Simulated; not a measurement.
# Si4Gd4Rh2, r2SCAN: a self-consistent calculation at fixed positions

Program: an electronic-structure code (development build), plane waves with its own PAW datasets. The cell is a known structure type with other elements put in, at an estimated volume. It was generated, and needn't be a real material.

## Input

Lengths are in Å, energies in eV and positions fractional. Keys for the starting density, mixing and convergence are left out.

```yaml
crystal:
  lattice:
    - [0.0, 4.221165, 0.0]
    - [5.355566, -2.110583, 0.0]
    - [-0.385098, 2.110583, -8.930168]
  atoms:
    - { symbol: Si, position: [0.3495, 0.2641, 0.5651] }
    - { symbol: Si, position: [0.6505, 0.7359, 0.4349] }
    - { symbol: Gd, position: [0.18848, 0.27187, 0.89491] }
    - { symbol: Gd, position: [0.81152, 0.72813, 0.10509] }
    - { symbol: Gd, position: [0.99928, 0.67198, 0.67342] }
    - { symbol: Gd, position: [0.00072, 0.32802, 0.32658] }
    - { symbol: Rh, position: [0.2726, 0.9222, 0.377] }
    - { symbol: Rh, position: [0.7274, 0.0778, 0.623] }
    - { symbol: Si, position: [0.497, 0.8693, 0.8753] }
    - { symbol: Si, position: [0.503, 0.1307, 0.1247] }
kpoints:
  mp_grid: { grid: [5, 4, 2], shift: [0.0, 0.5, 0.5] }
magnetization:
  spin_polarized: false
scf:
  occupations: { method: fermi_dirac }
  lower_state_search: standard
hamiltonian:
  pseudopotentials: { kind: paw }
  xc: r2scan
basis:
  ecutwfc: 500
```

## Result

- Free energy: -52749.0239 eV per cell, -5274.9024 eV per atom (its zero depends on the PAW datasets)
- Energy extrapolated to zero smearing: -52748.7559 eV per cell
- Valence electrons: 122
- k-points at the start of the run: 20
- Spin: not polarised

Electrons near each atom are the smooth valence density's integral over a sphere (radii in Å: Si 1.40, Gd 1.40, Rh 1.40). The spheres may overlap, only waves up to 11 Å⁻¹ are summed, and the values aren't ionic charges.

| Atom | Electrons |
|---|---|
| Si 1 | 3.65 |
| Si 2 | 3.65 |
| Gd 3 | 15.87 |
| Gd 4 | 15.87 |
| Gd 5 | 15.92 |
| Gd 6 | 15.92 |
| Rh 7 | 16.51 |
| Rh 8 | 16.51 |
| Si 9 | 3.43 |
| Si 10 | 3.43 |

Long-wave Fourier components of the smooth valence density, as its integral over the cell times exp(-iG·r), in electrons:

| h k l | d, Å | Re | Im |
|---|---|---|---|
| 0 0 1 | 8.930 | -13.6 | 0.00 |
| 0 1 0 | 5.351 | 11.3 | 0.00 |
| 0 1 -1 | 4.679 | -15.3 | 0.00 |
| 0 1 1 | 4.505 | -8.00 | 0.00 |
| 0 0 2 | 4.465 | -5.10 | 0.00 |
| 1 -1 1 | 3.848 | 25.1 | 0.00 |
| 1 0 0 | 3.848 | 25.1 | 0.00 |
| 1 0 1 | 3.822 | -4.38 | 0.00 |
| 1 -1 0 | 3.822 | -4.40 | 0.00 |
| 0 1 -2 | 3.503 | -17.9 | 0.00 |
| 0 1 2 | 3.358 | 29.1 | 0.00 |
| 1 -1 2 | 3.302 | 0.26 | 0.00 |
| 1 0 -1 | 3.302 | 0.27 | 0.00 |
| 1 0 2 | 3.254 | 29.6 | 0.00 |

This state isn't known to be the ground state.
